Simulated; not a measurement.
# ScPd3, r2SCAN: a self-consistent calculation at fixed positions

Program: an electronic-structure code (development build), plane waves with its own PAW datasets. The cell is a known structure type with other elements put in, at an estimated volume. It was generated, and needn't be a real material.

## Input

Lengths are in Å, energies in eV and positions fractional. Keys for the starting density, mixing and convergence are left out.

```yaml
crystal:
  lattice:
    - [3.991788, 0.0, 0.0]
    - [0.0, 3.991788, 0.0]
    - [0.0, 0.0, 3.991788]
  atoms:
    - { symbol: Sc, position: [0.0, 0.0, 0.0] }
    - { symbol: Pd, position: [0.0, 0.5, 0.5] }
    - { symbol: Pd, position: [0.5, 0.0, 0.5] }
    - { symbol: Pd, position: [0.5, 0.5, 0.0] }
kpoints:
  mp_grid: { grid: [5, 5, 5], shift: [0.5, 0.5, 0.5] }
magnetization:
  spin_polarized: false
scf:
  occupations: { method: fermi_dirac }
  lower_state_search: "off"
hamiltonian:
  pseudopotentials: { kind: paw }
  xc: r2scan
basis:
  ecutwfc: 500
```

## Result

- Free energy: -23101.3245 eV per cell, -5775.3311 eV per atom (its zero depends on the PAW datasets)
- Energy extrapolated to zero smearing: -23101.2860 eV per cell
- Valence electrons: 65
- k-points at the start of the run: 10
- Spin: not polarised

Electrons near each atom are the smooth valence density's integral over a sphere (radii in Å: Sc 1.40, Pd 1.40). The spheres may overlap, only waves up to 11 Å⁻¹ are summed, and the values aren't ionic charges.

| Atom | Electrons |
|---|---|
| Sc 1 | 9.61 |
| Pd 2 | 17.42 |
| Pd 3 | 17.42 |
| Pd 4 | 17.42 |

Long-wave Fourier components of the smooth valence density, as its integral over the cell times exp(-iG·r), in electrons:

| h k l | d, Å | Re | Im |
|---|---|---|---|
| 0 0 1 | 3.992 | -6.29 | 0.00 |
| 0 1 0 | 3.992 | -6.29 | 0.00 |
| 1 0 0 | 3.992 | -6.29 | 0.00 |
| 0 1 1 | 2.823 | -5.17 | 0.00 |
| 0 1 -1 | 2.823 | -5.17 | 0.00 |
| 1 0 1 | 2.823 | -5.17 | 0.00 |
| 1 0 -1 | 2.823 | -5.17 | 0.00 |
| 1 1 0 | 2.823 | -5.17 | 0.00 |
| 1 -1 0 | 2.823 | -5.17 | 0.00 |
| 1 1 1 | 2.305 | 31.7 | 0.00 |
| 1 1 -1 | 2.305 | 31.7 | 0.00 |
| 1 -1 1 | 2.305 | 31.7 | 0.00 |
| 1 -1 -1 | 2.305 | 31.7 | 0.00 |
| 0 0 2 | 1.996 | 26.2 | 0.00 |

This state isn't known to be the ground state.
